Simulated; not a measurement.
# Cl4Cr2, B3LYP: a self-consistent calculation at fixed positions

Program: an electronic-structure code (development build), plane waves with its own PAW datasets. The cell is a known structure type with other elements put in, at an estimated volume. It was generated, and needn't be a real material.

## Input

Lengths are in Å, energies in eV and positions fractional. Keys for the starting density, mixing and convergence are left out.

```yaml
crystal:
  lattice:
    - [0.0, 0.0, 5.408482]
    - [5.433851, 0.0, 0.0]
    - [2.716926, 5.076246, -2.704241]
  atoms:
    - { symbol: Cl, position: [0.11501, 0.09919, 0.23002] }
    - { symbol: Cl, position: [0.88499, 0.90081, 0.76998] }
    - { symbol: Cl, position: [0.38499, 0.32921, 0.76998] }
    - { symbol: Cl, position: [0.61501, 0.67079, 0.23002] }
    - { symbol: Cr, position: [0.25, 0.0, 0.0] }
    - { symbol: Cr, position: [0.75, 0.0, 0.0] }
kpoints:
  mp_grid: { grid: [2, 2, 2], shift: [0, 0, 0] }
magnetization:
  spin_polarized: false
scf:
  occupations: { method: fermi_dirac, width: 0.0862 }
hamiltonian:
  pseudopotentials: { kind: paw }
  xc: b3lyp
basis:
  ecutwfc: 420
```

## Result

The hybrid ran on the mesh above. Its free energy and density were then corrected to a 4×4×4 mesh, by adding the change that a BLYP run showed between the two meshes.

- Free energy: -11107.1236 eV per cell, -1851.1873 eV per atom (its zero depends on the PAW datasets)
- Valence electrons: 56
- k-points at the start of the run: 5
- Spin: not polarised

Electrons near each atom are the smooth valence density's integral over a sphere (radii in Å: Cl 1.28, Cr 1.40). The spheres may overlap, only waves up to 11 Å⁻¹ are summed, and the values aren't ionic charges.

| Atom | Electrons |
|---|---|
| Cl 1 | 6.45 |
| Cl 2 | 6.45 |
| Cl 3 | 6.45 |
| Cl 4 | 6.45 |
| Cr 5 | 14.20 |
| Cr 6 | 14.20 |

Long-wave Fourier components of the smooth valence density, as the integral over the cell of the density times exp(-iG·r), in electrons:

| h k l | d, Å | Re | Im |
|---|---|---|---|
| 0 0 1 | 5.076 | 26.5 | 0.00 |
| 0 1 0 | 4.791 | 26.9 | 0.00 |
| 0 1 1 | 4.791 | 26.9 | 0.00 |
| 1 1 1 | 3.059 | -14.0 | 0.00 |
| 1 1 -1 | 3.059 | 14.0 | 0.00 |
| 1 -1 0 | 3.059 | 14.0 | 0.00 |
| 1 -1 -2 | 3.059 | -14.0 | 0.00 |
| 0 1 2 | 2.873 | 16.5 | 0.00 |
| 0 1 -1 | 2.873 | 16.5 | 0.00 |
| 0 2 1 | 2.717 | 6.96 | 0.00 |
| 2 0 -1 | 2.704 | -5.82 | 0.00 |
| 0 0 2 | 2.538 | 6.60 | 0.00 |
| 0 2 0 | 2.395 | 14.7 | 0.00 |
| 0 2 2 | 2.395 | 14.7 | 0.00 |

A later search on this cell and these settings reached a state 18 meV per atom lower, so the state above isn't the ground state. Spin polarisation was switched off, and a magnetic state may lie much lower.
